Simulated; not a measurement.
# HoSn3, a composed functional: a self-consistent calculation at fixed positions

Program: an electronic-structure code (development build), plane waves with its own PAW datasets. The cell matches entry 4343632 of the Crystallography Open Database, at 1.006 times its volume per atom.

## Input

Lengths are in Å, energies in eV and positions fractional. Keys for the starting density, mixing and convergence are left out.

```yaml
crystal:
  lattice:
    - [4.66209086, 0.0, 0.0]
    - [0.0, 4.66209086, 0.0]
    - [0.0, 0.0, 4.66209086]
  atoms:
    - { symbol: Ho, position: [0.0, 0.0, 0.0] }
    - { symbol: Sn, position: [0.0, 0.5, 0.5] }
    - { symbol: Sn, position: [0.5, 0.0, 0.5] }
    - { symbol: Sn, position: [0.5, 0.5, 0.0] }
kpoints:
  mp_grid: { grid: [4, 4, 4], shift: [0.0, 0.0, 0.0] }
magnetization:
  spin_polarized: false
scf:
  occupations: { method: gaussian, width: 0.0846 }
  lower_state_search: "off"
hamiltonian:
  pseudopotentials: { kind: paw }
  xc:
    exchange: { pbe: { weight: 1.0, kappa: 0.681, mu: 0.2784 } }
    correlation: pbesol
basis:
  ecutwfc: 420
```

## Result

- Free energy: -29631.2730 eV per cell, -7407.8183 eV per atom (its zero depends on the PAW datasets)
- Energy extrapolated to zero smearing: -29631.2173 eV per cell
- Valence electrons: 63
- k-points at the start of the run: 10
- Spin: not polarised

Electrons near each atom are the smooth valence density's integral over a sphere (radii in Å: Ho 1.40, Sn 1.40). The spheres may overlap, only waves up to 11 Å⁻¹ are summed, and the values aren't ionic charges.

| Atom | Electrons |
|---|---|
| Ho 1 | 19.02 |
| Sn 2 | 12.26 |
| Sn 3 | 12.26 |
| Sn 4 | 12.26 |

Long-wave Fourier components of the smooth valence density, as its integral over the cell times exp(-iG·r), in electrons:

| h k l | d, Å | Re | Im |
|---|---|---|---|
| 0 0 1 | 4.662 | 6.19 | 0.00 |
| 0 1 0 | 4.662 | 6.19 | 0.00 |
| 1 0 0 | 4.662 | 6.19 | 0.00 |
| 0 1 1 | 3.297 | 5.58 | 0.00 |
| 0 1 -1 | 3.297 | 5.58 | 0.00 |
| 1 0 1 | 3.297 | 5.58 | 0.00 |
| 1 0 -1 | 3.297 | 5.58 | 0.00 |
| 1 1 0 | 3.297 | 5.58 | 0.00 |
| 1 -1 0 | 3.297 | 5.58 | 0.00 |
| 1 1 1 | 2.692 | 34.6 | 0.00 |
| 1 1 -1 | 2.692 | 34.6 | 0.00 |
| 1 -1 1 | 2.692 | 34.6 | 0.00 |
| 1 -1 -1 | 2.692 | 34.6 | 0.00 |
| 0 0 2 | 2.331 | 30.0 | 0.00 |

This state isn't known to be the ground state.
